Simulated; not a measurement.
# C4N8Hg4, r2SCAN: a self-consistent calculation at fixed positions

Program: an electronic-structure code (development build), plane waves with its own PAW datasets. The cell is disordered. It was generated, and needn't be a real material.

## Input

Lengths are in Å, energies in eV and positions fractional. Keys for the starting density, mixing and convergence are left out.

```yaml
crystal:
  lattice:
    - [7.480426, 0.422536, -1.160313]
    - [-1.57515, 5.633741, 0.047024]
    - [0.826353, 0.371235, 6.153427]
  atoms:
    - { symbol: C, position: [0.965734, 0.587219, 0.966823] }
    - { symbol: C, position: [0.802462, 0.854187, 0.220694] }
    - { symbol: C, position: [0.828708, 0.148732, 0.952656] }
    - { symbol: C, position: [0.986364, 0.36049, 0.665929] }
    - { symbol: "N", position: [0.565297, 0.538189, 0.13144] }
    - { symbol: "N", position: [0.49628, 0.33897, 0.765621] }
    - { symbol: "N", position: [0.97508, 0.611923, 0.376812] }
    - { symbol: "N", position: [0.220267, 0.483251, 0.263688] }
    - { symbol: "N", position: [0.457136, 0.772242, 0.362618] }
    - { symbol: "N", position: [0.245314, 0.253429, 0.558927] }
    - { symbol: "N", position: [0.525211, 0.079313, 0.030228] }
    - { symbol: "N", position: [0.072956, 0.969184, 0.765939] }
    - { symbol: Hg, position: [0.324017, 0.697217, 0.83157] }
    - { symbol: Hg, position: [0.730145, 0.747166, 0.654568] }
    - { symbol: Hg, position: [0.181109, 0.007893, 0.188104] }
    - { symbol: Hg, position: [0.67465, 0.225748, 0.417759] }
kpoints:
  mp_grid: { grid: [3, 3, 3], shift: [0.5, 0.0, 0.5] }
magnetization:
  spin_polarized: false
scf:
  occupations: { method: fermi_dirac, width: 0.0745 }
  lower_state_search: "off"
hamiltonian:
  pseudopotentials: { kind: paw }
  xc: r2scan
basis:
  ecutwfc: 500
```

## Result

- Free energy: -59336.7608 eV per cell, -3708.5475 eV per atom (its zero depends on the PAW datasets)
- Energy extrapolated to zero smearing: -59336.6648 eV per cell
- Valence electrons: 136
- k-points at the start of the run: 14
- Spin: not polarised

Electrons near each atom are the smooth valence density's integral over a sphere (radii in Å: C 1.06, N 1.02, Hg 1.40). The spheres may overlap, only waves up to 11 Å⁻¹ are summed, and the values aren't ionic charges.

| Atom | Electrons |
|---|---|
| C 1 | 2.90 |
| C 2 | 2.92 |
| C 3 | 2.90 |
| C 4 | 2.92 |
| N 5 | 4.11 |
| N 6 | 4.16 |
| N 7 | 4.19 |
| N 8 | 4.10 |
| N 9 | 4.15 |
| N 10 | 4.13 |
| N 11 | 4.17 |
| N 12 | 4.17 |
| Hg 13 | 18.28 |
| Hg 14 | 18.33 |
| Hg 15 | 18.28 |
| Hg 16 | 18.30 |

Long-wave Fourier components of the smooth valence density, as the integral over the cell of the density times exp(-iG·r), in electrons:

| h k l | d, Å | Re | Im |
|---|---|---|---|
| 1 0 0 | 7.407 | -9.47 | -0.27 |
| 0 0 1 | 6.217 | -6.78 | 1.57 |
| 0 1 0 | 5.713 | 7.28 | 13.2 |
| 1 -1 0 | 5.077 | -0.63 | -5.61 |
| 1 0 -1 | 4.788 | 7.40 | -19.4 |
| 1 0 1 | 4.736 | -2.81 | -29.9 |
| 0 1 1 | 4.264 | -15.2 | -3.71 |
| 0 1 -1 | 4.152 | 25.5 | 23.4 |
| 1 1 0 | 4.120 | 13.0 | -3.80 |
| 1 -1 -1 | 3.994 | 15.8 | -6.43 |
| 1 -1 1 | 3.873 | -18.3 | 6.67 |
| 2 0 0 | 3.703 | -27.2 | -14.6 |
| 2 -1 0 | 3.462 | 9.92 | -7.00 |
| 1 1 1 | 3.455 | 9.51 | -11.7 |

This state isn't known to be the ground state.
